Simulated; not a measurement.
# Zn2Ni4O8, a composed functional: a self-consistent calculation at fixed positions

Program: an electronic-structure code (development build), plane waves with its own PAW datasets. The cell is a known structure type with other elements put in, at an estimated volume. It was generated, and needn't be a real material.

## Input

Lengths are in Å, energies in eV and positions fractional. Keys for the starting density, mixing and convergence are left out.

```yaml
crystal:
  lattice:
    - [0.0, 4.103216, 4.103216]
    - [4.103216, 0.0, 4.103216]
    - [4.103216, 4.103216, 0.0]
  atoms:
    - { symbol: Zn, position: [0.0, 0.0, 0.0] }
    - { symbol: Zn, position: [0.25, 0.25, 0.25] }
    - { symbol: Ni, position: [0.625, 0.625, 0.625] }
    - { symbol: Ni, position: [0.125, 0.625, 0.625] }
    - { symbol: Ni, position: [0.625, 0.625, 0.125] }
    - { symbol: Ni, position: [0.625, 0.125, 0.625] }
    - { symbol: O, position: [0.375, 0.375, 0.375] }
    - { symbol: O, position: [0.375, 0.875, 0.875] }
    - { symbol: O, position: [0.375, 0.375, 0.875] }
    - { symbol: O, position: [0.875, 0.375, 0.875] }
    - { symbol: O, position: [0.875, 0.375, 0.375] }
    - { symbol: O, position: [0.875, 0.875, 0.875] }
    - { symbol: O, position: [0.375, 0.875, 0.375] }
    - { symbol: O, position: [0.875, 0.875, 0.375] }
kpoints:
  mp_grid: { grid: [4, 4, 4], shift: [0.0, 0.0, 0.0] }
magnetization:
  spin_polarized: false
scf:
  occupations: { method: fermi_dirac }
  lower_state_search: "off"
hamiltonian:
  pseudopotentials: { kind: paw }
  xc: { exchange: r2scan, correlation: pbe }
basis:
  ecutwfc: 500
```

## Result

- Free energy: -34570.0925 eV per cell, -2469.2923 eV per atom (its zero depends on the PAW datasets)
- Energy extrapolated to zero smearing: -34569.8484 eV per cell
- Valence electrons: 144
- k-points at the start of the run: 8
- Spin: not polarised

Electrons near each atom are the smooth valence density's integral over a sphere (radii in Å: Zn 1.40, Ni 1.38, O 0.95). The spheres may overlap, only waves up to 11 Å⁻¹ are summed, and the values aren't ionic charges.

| Atom | Electrons |
|---|---|
| Zn 1 | 13.31 |
| Zn 2 | 13.31 |
| Ni 3 | 17.77 |
| Ni 4 | 17.77 |
| Ni 5 | 17.77 |
| Ni 6 | 17.77 |
| O 7 | 5.70 |
| O 8 | 5.70 |
| O 9 | 5.70 |
| O 10 | 5.70 |
| O 11 | 5.70 |
| O 12 | 5.70 |
| O 13 | 5.70 |
| O 14 | 5.70 |

Long-wave Fourier components of the smooth valence density, as its integral over the cell times exp(-iG·r), in electrons:

| h k l | d, Å | Re | Im |
|---|---|---|---|
| 0 0 1 | 4.738 | -12.1 | 12.1 |
| 0 1 0 | 4.738 | -12.1 | 12.1 |
| 1 0 0 | 4.738 | -12.1 | 12.1 |
| 1 1 1 | 4.738 | -12.1 | -12.1 |
| 1 2 1 | 2.901 | 16.4 | 0.00 |
| 2 1 1 | 2.901 | 16.4 | 0.00 |
| 0 1 -1 | 2.901 | 16.4 | 0.00 |
| 1 0 -1 | 2.901 | 16.4 | 0.00 |
| 1 1 2 | 2.901 | 16.4 | 0.00 |
| 1 -1 0 | 2.901 | 16.4 | 0.00 |
| 0 1 2 | 2.474 | 24.7 | 24.7 |
| 0 2 1 | 2.474 | 24.7 | 24.7 |
| 1 0 2 | 2.474 | 24.7 | 24.7 |
| 1 1 -1 | 2.474 | 24.7 | -24.7 |

This state isn't known to be the ground state.
